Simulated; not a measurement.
# Ba2ZnN2Co, a composed functional: a self-consistent calculation at fixed positions

Program: an electronic-structure code (development build), plane waves with its own PAW datasets. The cell is a crystal's, with a point defect. It was generated, and needn't be a real material.

## Input

Lengths are in Å, energies in eV and positions fractional. Keys for the starting density, mixing and convergence are left out.

```yaml
crystal:
  lattice:
    - [0.034129, 4.175507, 0.042095]
    - [4.376128, 0.034129, -0.026858]
    - [2.247353, 2.038639, -6.806419]
  atoms:
    - { symbol: Ba, position: [0.339144, 0.343691, 0.32042], spin: 0.0 }
    - { symbol: Ba, position: [0.651186, 0.670602, 0.69488], spin: 0.0 }
    - { symbol: Zn, position: [0.009171, 0.003169, 0.987773], spin: 0.0 }
    - { symbol: "N", position: [0.112929, 0.128312, 0.723315], spin: 0.0 }
    - { symbol: "N", position: [0.842227, 0.842157, 0.288059], spin: 0.0 }
    - { symbol: Co, position: [0.502147, 0.938809, 0.999099], spin: 3.0 }
kpoints:
  mp_grid: { grid: [5, 4, 3], shift: [0, 0, 0] }
magnetization:
  spin_polarized: true
scf:
  occupations: { method: fermi_dirac }
hamiltonian:
  pseudopotentials: { kind: paw }
  xc:
    exchange: hjs_pbesol
    correlation: pbesol
    exx: { coeff: 0.261, omega: 0.191 }
basis:
  ecutwfc: 420
```

## Result

- Free energy: -20935.3728 eV per cell, -3489.2288 eV per atom (its zero depends on the PAW datasets)
- Energy extrapolated to zero smearing: -20935.3607 eV per cell
- Valence electrons: 59
- k-points at the start of the run: 31
- Spin: collinear
- Total spin moment of the cell: about 1.1 μB

Electrons near each atom are the smooth valence density's integral over a sphere (radii in Å: Ba 1.40, Zn 1.40, N 1.02, Co 1.39). The spheres may overlap, only waves up to 11 Å⁻¹ are summed, and the values aren't ionic charges. The spin moments are the program's own, from other spheres that don't overlap.

| Atom | Electrons | Spin moment, μB |
|---|---|---|
| Ba 1 | 7.39 | -0.03 |
| Ba 2 | 7.42 | -0.04 |
| Zn 3 | 12.38 | -0.01 |
| N 4 | 4.71 | -0.04 |
| N 5 | 4.56 | -0.07 |
| Co 6 | 16.72 | 1.63 |

Long-wave Fourier components of the smooth valence density, as its integral over the cell times exp(-iG·r), in electrons:

| h k l | d, Å | Re | Im |
|---|---|---|---|
| 0 0 1 | 6.813 | 19.0 | 1.26 |
| 0 1 1 | 4.181 | 22.1 | 6.97 |
| 0 1 0 | 4.151 | 22.7 | 5.95 |
| 1 0 0 | 4.014 | -4.98 | 0.23 |
| 1 0 1 | 3.969 | -5.34 | 0.91 |
| 0 0 2 | 3.406 | 9.13 | 2.63 |
| 0 1 2 | 3.171 | 21.4 | 5.03 |
| 0 1 -1 | 3.131 | 21.5 | 3.15 |
| 1 0 -1 | 3.104 | -3.48 | -1.45 |
| 1 1 1 | 3.045 | 10.6 | -3.73 |
| 1 0 2 | 3.043 | -3.84 | -0.08 |
| 1 -1 0 | 2.996 | 10.5 | 5.40 |
| 1 1 0 | 2.786 | -6.97 | -5.31 |
| 1 1 2 | 2.774 | -6.75 | -3.91 |

This state isn't known to be the ground state.
